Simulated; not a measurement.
# B3BiO6, LDA with spin-orbit coupling: a self-consistent calculation at fixed positions

Program: an electronic-structure code (development build), plane waves with its own PAW datasets. The cell is strained, with displaced atoms. It was generated, and needn't be a real material.

## Input

Lengths are in Å, energies in eV and positions fractional. Keys for the starting density, mixing and convergence are left out.

```yaml
crystal:
  lattice:
    - [3.602186, 2.544044, -2.5e-05]
    - [3.524701, -2.433612, 0.041218]
    - [1.718719, 0.078966, -6.168431]
  atoms:
    - { symbol: B, position: [0.752605, 0.228051, 0.51346] }
    - { symbol: B, position: [0.282317, 0.177837, 0.307443] }
    - { symbol: B, position: [0.79272, 0.725347, 0.67355] }
    - { symbol: Bi, position: [0.007569, 0.995123, 0.017858] }
    - { symbol: O, position: [0.401444, 0.250366, 0.450346] }
    - { symbol: O, position: [0.719829, 0.577656, 0.538907] }
    - { symbol: O, position: [0.489476, 0.062334, 0.120587] }
    - { symbol: O, position: [0.923344, 0.496414, 0.859502] }
    - { symbol: O, position: [0.811346, 0.99343, 0.672891] }
    - { symbol: O, position: [0.003109, 0.210805, 0.288508] }
kpoints:
  mp_grid: { grid: [5, 5, 3], shift: [0.0, 0.5, 0.0] }
magnetization:
  noncollinear: true
  spin_orbit: true
scf:
  occupations: { method: fermi_dirac, width: 0.1243 }
hamiltonian:
  pseudopotentials: { kind: paw_fr }
  xc: lda
basis:
  ecutwfc: 420
```

## Result

- Free energy: -15908.9168 eV per cell, -1590.8917 eV per atom (its zero depends on the PAW datasets)
- Energy extrapolated to zero smearing: -15908.9168 eV per cell
- Valence electrons: 60
- k-points at the start of the run: 38
- Spin: spinor wavefunctions, with every site's spin moment under 0.01 μB

Electrons near each atom are the smooth valence density's integral over a sphere (radii in Å: B 1.15, Bi 1.40, O 0.95). The spheres may overlap, only waves up to 11 Å⁻¹ are summed, and the values aren't ionic charges.

| Atom | Electrons |
|---|---|
| B 1 | 4.95 |
| B 2 | 6.48 |
| B 3 | 6.28 |
| Bi 4 | 12.85 |
| O 5 | 5.95 |
| O 6 | 6.00 |
| O 7 | 5.84 |
| O 8 | 5.77 |
| O 9 | 6.33 |
| O 10 | 6.12 |

Long-wave Fourier components of the smooth valence density, as the integral over the cell of the density times exp(-iG·r), in electrons:

| h k l | d, Å | Re | Im |
|---|---|---|---|
| 0 0 1 | 6.178 | 1.04 | -1.67 |
| 1 0 0 | 4.080 | 11.4 | 9.91 |
| 0 1 0 | 3.983 | 11.9 | -10.7 |
| 1 0 1 | 3.706 | 0.03 | -0.56 |
| 0 1 1 | 3.581 | 0.21 | -3.09 |
| 1 1 0 | 3.437 | -3.04 | -1.79 |
| 1 1 1 | 3.408 | 1.72 | -0.88 |
| 1 0 -1 | 3.167 | 20.0 | -8.57 |
| 0 1 -1 | 3.154 | 19.2 | 9.48 |
| 0 0 2 | 3.089 | 8.02 | -3.39 |
| 1 1 -1 | 2.716 | 7.73 | -0.79 |
| 1 0 2 | 2.692 | 3.75 | 4.77 |
| 1 1 2 | 2.672 | 9.47 | -1.52 |
| 0 1 2 | 2.623 | 6.14 | -8.85 |

This state isn't known to be the ground state.
